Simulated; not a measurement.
# O7Ca3Mn2, PBEsol: a self-consistent calculation at fixed positions

Program: an electronic-structure code (development build), plane waves with its own PAW datasets. The cell matches entry 1533328 of the Crystallography Open Database, at 1.024 times its volume per atom.

## Input

Lengths are in Å, energies in eV and positions fractional. Keys for the starting density, mixing and convergence are left out.

```yaml
crystal:
  lattice:
    - [-1.86264542, 1.86264542, 9.82166572]
    - [1.86264542, -1.86264542, 9.82166572]
    - [1.86264542, 1.86264542, -9.82166572]
  atoms:
    - { symbol: O, position: [0.0, 0.0, 0.0] }
    - { symbol: Ca, position: [0.3114, 0.3114, 0.0] }
    - { symbol: Ca, position: [0.6886, 0.6886, 0.0] }
    - { symbol: O, position: [0.5872, 0.0872, 0.5] }
    - { symbol: O, position: [0.0872, 0.5872, 0.5] }
    - { symbol: O, position: [0.4128, 0.9128, 0.5] }
    - { symbol: O, position: [0.9128, 0.4128, 0.5] }
    - { symbol: Mn, position: [0.0987, 0.0987, 0.0] }
    - { symbol: Mn, position: [0.9013, 0.9013, 0.0] }
    - { symbol: O, position: [0.1999, 0.1999, 0.0] }
    - { symbol: O, position: [0.8001, 0.8001, 0.0] }
    - { symbol: Ca, position: [0.5, 0.5, 0.0] }
kpoints:
  mp_grid: { grid: [5, 5, 7], shift: [0.5, 0.5, 0.5] }
magnetization:
  spin_polarized: false
scf:
  occupations: { method: fermi_dirac, width: 0.0789 }
  lower_state_search: "off"
hamiltonian:
  pseudopotentials: { kind: paw }
  xc: pbesol
basis:
  ecutwfc: 420
```

## Result

- Free energy: -17053.5954 eV per cell, -1421.1329 eV per atom (its zero depends on the PAW datasets)
- Energy extrapolated to zero smearing: -17053.4554 eV per cell
- Valence electrons: 102
- k-points at the start of the run: 54
- Spin: not polarised

Electrons near each atom are the smooth valence density's integral over a sphere (radii in Å: O 0.95, Ca 1.40, Mn 1.40). The spheres may overlap, only waves up to 11 Å⁻¹ are summed, and the values aren't ionic charges.

| Atom | Electrons |
|---|---|
| O 1 | 5.65 |
| Ca 2 | 8.52 |
| Ca 3 | 8.52 |
| O 4 | 5.69 |
| O 5 | 5.69 |
| O 6 | 5.69 |
| O 7 | 5.69 |
| Mn 8 | 15.96 |
| Mn 9 | 15.96 |
| O 10 | 5.62 |
| O 11 | 5.62 |
| Ca 12 | 8.51 |

Long-wave Fourier components of the smooth valence density, as its integral over the cell times exp(-iG·r), in electrons:

| h k l | d, Å | Re | Im |
|---|---|---|---|
| 1 1 -1 | 9.822 | 12.4 | 0.00 |
| 2 2 -2 | 4.911 | -15.7 | 0.00 |
| 0 1 -1 | 3.660 | 15.1 | 0.00 |
| 0 1 0 | 3.660 | 15.1 | 0.00 |
| 1 0 0 | 3.660 | 15.1 | 0.00 |
| 1 0 -1 | 3.660 | 15.1 | 0.00 |
| 3 3 -3 | 3.274 | -14.7 | 0.00 |
| 1 2 -1 | 3.238 | -4.12 | 0.00 |
| 1 2 -2 | 3.238 | -4.12 | 0.00 |
| 2 1 -1 | 3.238 | -4.12 | 0.00 |
| 2 1 -2 | 3.238 | -4.12 | 0.00 |
| 2 3 -2 | 2.703 | -21.3 | 0.00 |
| 2 3 -3 | 2.703 | -21.3 | 0.00 |
| 3 2 -2 | 2.703 | -21.3 | 0.00 |

This state isn't known to be the ground state.
